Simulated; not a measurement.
# SiBaF6, PBEsol with spin-orbit coupling: a self-consistent calculation at fixed positions

Program: an electronic-structure code (development build), plane waves with its own PAW datasets. The cell matches entry 1010205 of the Crystallography Open Database, at 0.980 times its volume per atom.

## Input

Lengths are in Å, energies in eV and positions fractional. Keys for the starting density, mixing and convergence are left out.

```yaml
crystal:
  lattice:
    - [4.718418, 0.0, 0.0]
    - [-0.654231, 4.672843, 0.0]
    - [-0.654231, -0.752205, 4.611901]
  atoms:
    - { symbol: Si, position: [0.0, 0.0, 0.0] }
    - { symbol: Ba, position: [0.5, 0.5, 0.5] }
    - { symbol: F, position: [0.746, 0.746, 0.085] }
    - { symbol: F, position: [0.085, 0.746, 0.746] }
    - { symbol: F, position: [0.746, 0.085, 0.746] }
    - { symbol: F, position: [0.254, 0.254, 0.915] }
    - { symbol: F, position: [0.254, 0.915, 0.254] }
    - { symbol: F, position: [0.915, 0.254, 0.254] }
kpoints:
  mp_grid: { grid: [4, 4, 4], shift: [0.0, 0.0, 0.0] }
magnetization:
  noncollinear: true
  spin_orbit: true
scf:
  occupations: { method: fermi_dirac }
hamiltonian:
  pseudopotentials: { kind: paw_fr }
  xc: pbesol
basis:
  ecutwfc: 420
```

## Result

- Free energy: -11303.2437 eV per cell, -1412.9055 eV per atom (its zero depends on the PAW datasets)
- Energy extrapolated to zero smearing: -11303.2437 eV per cell
- Valence electrons: 56
- k-points at the start of the run: 13
- Spin: spinor wavefunctions, with every site's spin moment under 0.01 μB

Electrons near each atom are the smooth valence density's integral over a sphere (radii in Å: Si 1.40, Ba 1.40, F 0.96). The spheres may overlap, only waves up to 11 Å⁻¹ are summed, and the values aren't ionic charges.

| Atom | Electrons |
|---|---|
| Si 1 | 7.73 |
| Ba 2 | 7.32 |
| F 3 | 6.79 |
| F 4 | 6.79 |
| F 5 | 6.79 |
| F 6 | 6.79 |
| F 7 | 6.79 |
| F 8 | 6.79 |

Long-wave Fourier components of the smooth valence density, as its integral over the cell times exp(-iG·r), in electrons:

| h k l | d, Å | Re | Im |
|---|---|---|---|
| 0 0 1 | 4.612 | 6.36 | 0.00 |
| 1 0 0 | 4.612 | 6.36 | 0.00 |
| 0 1 0 | 4.612 | 6.36 | 0.00 |
| 1 0 -1 | 3.560 | 5.06 | 0.00 |
| 0 1 -1 | 3.560 | 5.06 | 0.00 |
| 1 -1 0 | 3.560 | 5.06 | 0.00 |
| 0 1 1 | 3.027 | 4.08 | 0.00 |
| 1 0 1 | 3.027 | 4.08 | 0.00 |
| 1 1 0 | 3.027 | 4.08 | 0.00 |
| 1 -1 1 | 2.818 | 6.97 | 0.00 |
| 1 -1 -1 | 2.818 | 6.97 | 0.00 |
| 1 1 -1 | 2.818 | 6.97 | 0.00 |
| 1 1 1 | 2.316 | -26.0 | 0.00 |
| 0 0 2 | 2.306 | -11.8 | 0.00 |

This state isn't known to be the ground state.
